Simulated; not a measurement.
# TaSe2In, a composed functional: a self-consistent calculation at fixed positions

Program: an electronic-structure code (development build), plane waves with its own PAW datasets. The cell is a known structure type with other elements put in, then strained and with its atoms displaced. It was generated, and needn't be a real material.

## Input

Lengths are in Å, energies in eV and positions fractional. Keys for the starting density, mixing and convergence are left out.

```yaml
crystal:
  lattice:
    - [3.333937, -0.045575, -0.037341]
    - [-1.706437, 3.043724, -0.00609]
    - [-0.101493, -0.077711, 9.119724]
  atoms:
    - { symbol: Ta, position: [0.313835, 0.655284, 0.499982] }
    - { symbol: Se, position: [0.996644, 0.986449, 0.308038] }
    - { symbol: Se, position: [0.032857, 0.028059, 0.693038] }
    - { symbol: In, position: [0.982022, 0.99695, 0.995172] }
kpoints:
  mp_grid: { grid: [6, 6, 2], shift: [0.0, 0.5, 0.5] }
magnetization:
  spin_polarized: false
scf:
  occupations: { method: gaussian, width: 0.0182 }
  lower_state_search: "off"
hamiltonian:
  pseudopotentials: { kind: paw }
  xc: { exchange: pbe, correlation: pbe }
basis:
  ecutwfc: 420
```

## Result

- Free energy: -26470.5693 eV per cell, -6617.6423 eV per atom (its zero depends on the PAW datasets)
- Energy extrapolated to zero smearing: -26470.5688 eV per cell
- Valence electrons: 58
- k-points at the start of the run: 36
- Spin: not polarised

Electrons near each atom are the smooth valence density's integral over a sphere (radii in Å: Ta 1.40, Se 1.40, In 1.40). The spheres may overlap, only waves up to 11 Å⁻¹ are summed, and the values aren't ionic charges.

| Atom | Electrons |
|---|---|
| Ta 1 | 11.19 |
| Se 2 | 15.17 |
| Se 3 | 15.18 |
| In 4 | 11.34 |

Long-wave Fourier components of the smooth valence density, as the integral over the cell of the density times exp(-iG·r), in electrons:

| h k l | d, Å | Re | Im |
|---|---|---|---|
| 0 0 1 | 9.117 | -10.6 | 0.40 |
| 0 0 2 | 4.559 | -0.69 | 0.74 |
| 0 0 3 | 3.039 | 20.5 | 0.49 |
| 0 1 0 | 3.020 | 25.5 | 4.61 |
| 1 -1 0 | 2.952 | 25.4 | 5.04 |
| 1 0 0 | 2.885 | 25.7 | -6.85 |
| 0 1 -1 | 2.881 | 0.73 | -4.78 |
| 0 1 1 | 2.852 | 5.81 | -4.45 |
| 1 -1 -1 | 2.818 | 3.33 | -4.29 |
| 1 -1 1 | 2.799 | 2.60 | -3.73 |
| 1 0 -1 | 2.773 | -0.13 | 6.83 |
| 1 0 1 | 2.729 | 4.09 | 6.76 |
| 0 1 -2 | 2.538 | -9.20 | 4.49 |
| 0 1 2 | 2.498 | -12.4 | 5.51 |

This state isn't known to be the ground state.
